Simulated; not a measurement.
# Pt3Lu, a composed functional: a self-consistent calculation at fixed positions

Program: an electronic-structure code (development build), plane waves with its own PAW datasets. The cell is a known structure type with other elements put in, at an estimated volume, with no exact symmetry. It was generated, and needn't be a real material.

## Input

Lengths are in Å, energies in eV and positions fractional. Keys for the starting density, mixing and convergence are left out.

```yaml
crystal:
  lattice:
    - [4.0135282, -0.02923485, -0.05950954]
    - [-0.02923485, 4.14328758, 0.17189821]
    - [-0.05950954, 0.17189821, 4.07595164]
  atoms:
    - { symbol: Pt, position: [0.006198, 0.461358, 0.478182] }
    - { symbol: Pt, position: [0.528488, 0.038949, 0.457216] }
    - { symbol: Pt, position: [0.518476, 0.518293, 0.998126] }
    - { symbol: Lu, position: [0.99507, 0.001653, 0.940486] }
kpoints:
  mp_grid: { grid: [5, 4, 5], shift: [0.0, 0.5, 0.0] }
magnetization:
  spin_polarized: false
scf:
  occupations: { method: fermi_dirac }
  lower_state_search: "off"
hamiltonian:
  pseudopotentials: { kind: paw }
  xc: { exchange: rpw86, correlation: vwn5 }
basis:
  ecutwfc: 420
```

## Result

- Free energy: -52969.4441 eV per cell, -13242.3610 eV per atom (its zero depends on the PAW datasets)
- Energy extrapolated to zero smearing: -52969.4077 eV per cell
- Valence electrons: 79
- k-points at the start of the run: 50
- Spin: not polarised

Electrons near each atom are the smooth valence density's integral over a sphere (radii in Å: Pt 1.40, Lu 1.40). The spheres may overlap, only waves up to 11 Å⁻¹ are summed, and the values aren't ionic charges.

| Atom | Electrons |
|---|---|
| Pt 1 | 17.19 |
| Pt 2 | 17.19 |
| Pt 3 | 17.13 |
| Lu 4 | 23.23 |

Long-wave Fourier components of the smooth valence density, as its integral over the cell times exp(-iG·r), in electrons:

| h k l | d, Å | Re | Im |
|---|---|---|---|
| 0 1 0 | 4.132 | 6.47 | -5.23 |
| 0 0 1 | 4.064 | 5.61 | 2.03 |
| 1 0 0 | 4.012 | 6.66 | 4.06 |
| 0 1 1 | 3.026 | 4.47 | 11.1 |
| 1 0 -1 | 2.897 | 4.53 | -7.05 |
| 1 -1 0 | 2.897 | 6.74 | 2.98 |
| 1 1 0 | 2.861 | 7.15 | 0.12 |
| 1 0 1 | 2.815 | 5.01 | 7.53 |
| 0 1 -1 | 2.784 | 6.39 | 1.19 |
| 1 -1 -1 | 2.452 | 39.4 | -10.3 |
| 1 1 1 | 2.381 | 37.9 | 5.33 |
| 1 1 -1 | 2.299 | 35.2 | -11.4 |
| 1 -1 1 | 2.275 | 36.0 | 7.20 |
| 0 2 0 | 2.066 | 31.5 | -1.85 |

This state isn't known to be the ground state.
